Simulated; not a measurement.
# S8B4Ba2, a composed functional: a self-consistent calculation at fixed positions

Program: an electronic-structure code (development build), plane waves with its own PAW datasets. The cell matches entry 1510637 of the Crystallography Open Database, at 0.997 times its volume per atom.

## Input

Lengths are in Å, energies in eV and positions fractional. Keys for the starting density, mixing and convergence are left out.

```yaml
crystal:
  lattice:
    - [6.639796, 0.0, 0.0]
    - [3.319898, -7.841833, 0.0]
    - [2.155164, 0.0, -5.62584]
  atoms:
    - { symbol: S, position: [0.27856, 0.02848, 0.75774] }
    - { symbol: S, position: [0.30704, 0.97152, 0.25774] }
    - { symbol: B, position: [0.8687, 0.7326, 0.6278] }
    - { symbol: B, position: [0.6013, 0.2674, 0.1278] }
    - { symbol: B, position: [0.4515, 0.0402, 0.9419] }
    - { symbol: B, position: [0.4917, 0.9598, 0.4419] }
    - { symbol: S, position: [0.42618, 0.27344, 0.9512] }
    - { symbol: S, position: [0.69962, 0.72656, 0.4512] }
    - { symbol: Ba, position: [0.89504, 0.3074, 0.53438] }
    - { symbol: Ba, position: [0.20244, 0.6926, 0.03438] }
    - { symbol: S, position: [0.6853, 0.09604, 0.3305] }
    - { symbol: S, position: [0.78134, 0.90396, 0.8305] }
    - { symbol: S, position: [0.14694, 0.5682, 0.5744] }
    - { symbol: S, position: [0.71514, 0.4318, 0.0744] }
kpoints:
  mp_grid: { grid: [3, 3, 3], shift: [0.0, 0.5, 0.0] }
magnetization:
  spin_polarized: false
scf:
  occupations: { method: fermi_dirac, width: 0.1203 }
  lower_state_search: "off"
hamiltonian:
  pseudopotentials: { kind: paw }
  xc: { exchange: r2scan, correlation: pbe }
basis:
  ecutwfc: 500
```

## Result

- Free energy: -19818.1721 eV per cell, -1415.5837 eV per atom (its zero depends on the PAW datasets)
- Energy extrapolated to zero smearing: -19818.1721 eV per cell
- Valence electrons: 80
- k-points at the start of the run: 10
- Spin: not polarised

Electrons near each atom are the smooth valence density's integral over a sphere (radii in Å: S 1.32, B 1.15, Ba 1.40). The spheres may overlap, only waves up to 11 Å⁻¹ are summed, and the values aren't ionic charges.

| Atom | Electrons |
|---|---|
| S 1 | 5.66 |
| S 2 | 5.66 |
| B 3 | 3.38 |
| B 4 | 3.38 |
| B 5 | 3.23 |
| B 6 | 3.23 |
| S 7 | 5.68 |
| S 8 | 5.68 |
| Ba 9 | 7.32 |
| Ba 10 | 7.32 |
| S 11 | 5.67 |
| S 12 | 5.67 |
| S 13 | 5.56 |
| S 14 | 5.56 |

Long-wave Fourier components of the smooth valence density, as its integral over the cell times exp(-iG·r), in electrons:

| h k l | d, Å | Re | Im |
|---|---|---|---|
| 0 1 0 | 7.842 | 6.63 | 0.00 |
| 1 0 0 | 5.766 | -4.59 | 3.07 |
| 1 1 0 | 5.766 | -4.59 | 3.07 |
| 1 0 1 | 4.929 | -6.26 | -1.91 |
| 1 1 1 | 4.929 | 6.26 | 1.91 |
| 0 1 1 | 4.571 | -1.92 | -1.92 |
| 0 1 -1 | 4.571 | 1.92 | -1.92 |
| 1 2 0 | 3.997 | -13.2 | -7.38 |
| 1 -1 0 | 3.997 | -13.2 | -7.38 |
| 0 2 0 | 3.921 | -0.49 | 0.00 |
| 1 2 1 | 3.684 | -0.31 | 4.38 |
| 1 -1 1 | 3.684 | 0.31 | -4.38 |
| 1 0 -1 | 3.488 | -9.53 | -11.2 |
| 1 1 -1 | 3.488 | 9.53 | 11.2 |

This state isn't known to be the ground state.
